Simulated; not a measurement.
# Cr2H2Eu, r2SCAN: a self-consistent calculation at fixed positions

Program: an electronic-structure code (development build), plane waves with its own PAW datasets. The cell is a known structure type with other elements put in, at an estimated volume. It was generated, and needn't be a real material.

## Input

Lengths are in Å, energies in eV and positions fractional. Keys for the starting density, mixing and convergence are left out.

```yaml
crystal:
  lattice:
    - [3.96977507, 0.0, 0.0]
    - [-1.98488803, 3.43792789, 0.0]
    - [0.0, 0.0, 4.05286396]
  atoms:
    - { symbol: Cr, position: [0.3333, 0.6667, 0.5] }
    - { symbol: Cr, position: [0.6666, 0.3333, 0.5] }
    - { symbol: H, position: [0.6667, 0.3333, 0.0] }
    - { symbol: H, position: [0.3334, 0.6667, 0.0] }
    - { symbol: Eu, position: [0.0, 0.0, 0.0] }
kpoints:
  mp_grid: { grid: [5, 5, 5], shift: [0.0, 0.0, 0.0] }
magnetization:
  spin_polarized: true
scf:
  occupations: { method: fermi_dirac }
hamiltonian:
  pseudopotentials: { kind: paw }
  xc: r2scan
basis:
  ecutwfc: 500
```

## Result

- Free energy: -15576.1738 eV per cell, -3115.2348 eV per atom (its zero depends on the PAW datasets)
- Energy extrapolated to zero smearing: -15576.1057 eV per cell
- Valence electrons: 47
- k-points at the start of the run: 63 (the crystal's symmetry wasn't imposed)
- Spin: collinear
- Total spin moment of the cell: about 7.3 μB

Electrons near each atom are the smooth valence density's integral over a sphere (radii in Å: Cr 1.40, H 0.66, Eu 1.40). The spheres may overlap, only waves up to 11 Å⁻¹ are summed, and the values aren't ionic charges. The spin moments are the program's own, from other spheres that don't overlap.

| Atom | Electrons | Spin moment, μB |
|---|---|---|
| Cr 1 | 13.79 | -2.39 |
| Cr 2 | 13.76 | 2.57 |
| H 3 | 0.69 | -0.04 |
| H 4 | 0.69 | 0.02 |
| Eu 5 | 15.06 | 6.36 |

Long-wave Fourier components of the smooth valence density, as its integral over the cell times exp(-iG·r), in electrons:

| h k l | d, Å | Re | Im |
|---|---|---|---|
| 0 0 1 | 4.053 | -8.43 | 0.00 |
| 0 1 0 | 3.438 | -0.12 | 0.01 |
| 1 -1 0 | 3.438 | -0.12 | 0.00 |
| 1 0 0 | 3.438 | -0.12 | -0.01 |
| 0 1 1 | 2.622 | 16.4 | -0.01 |
| 0 1 -1 | 2.622 | 16.4 | -0.01 |
| 1 -1 1 | 2.622 | 16.4 | -0.01 |
| 1 -1 -1 | 2.622 | 16.4 | -0.01 |
| 1 0 1 | 2.622 | 16.4 | 0.02 |
| 1 0 -1 | 2.622 | 16.4 | 0.02 |
| 0 0 2 | 2.026 | 20.7 | 0.00 |
| 1 -2 0 | 1.985 | 19.9 | 0.00 |
| 1 1 0 | 1.985 | 19.9 | 0.00 |
| 2 -1 0 | 1.985 | 19.9 | 0.01 |

This state isn't known to be the ground state.
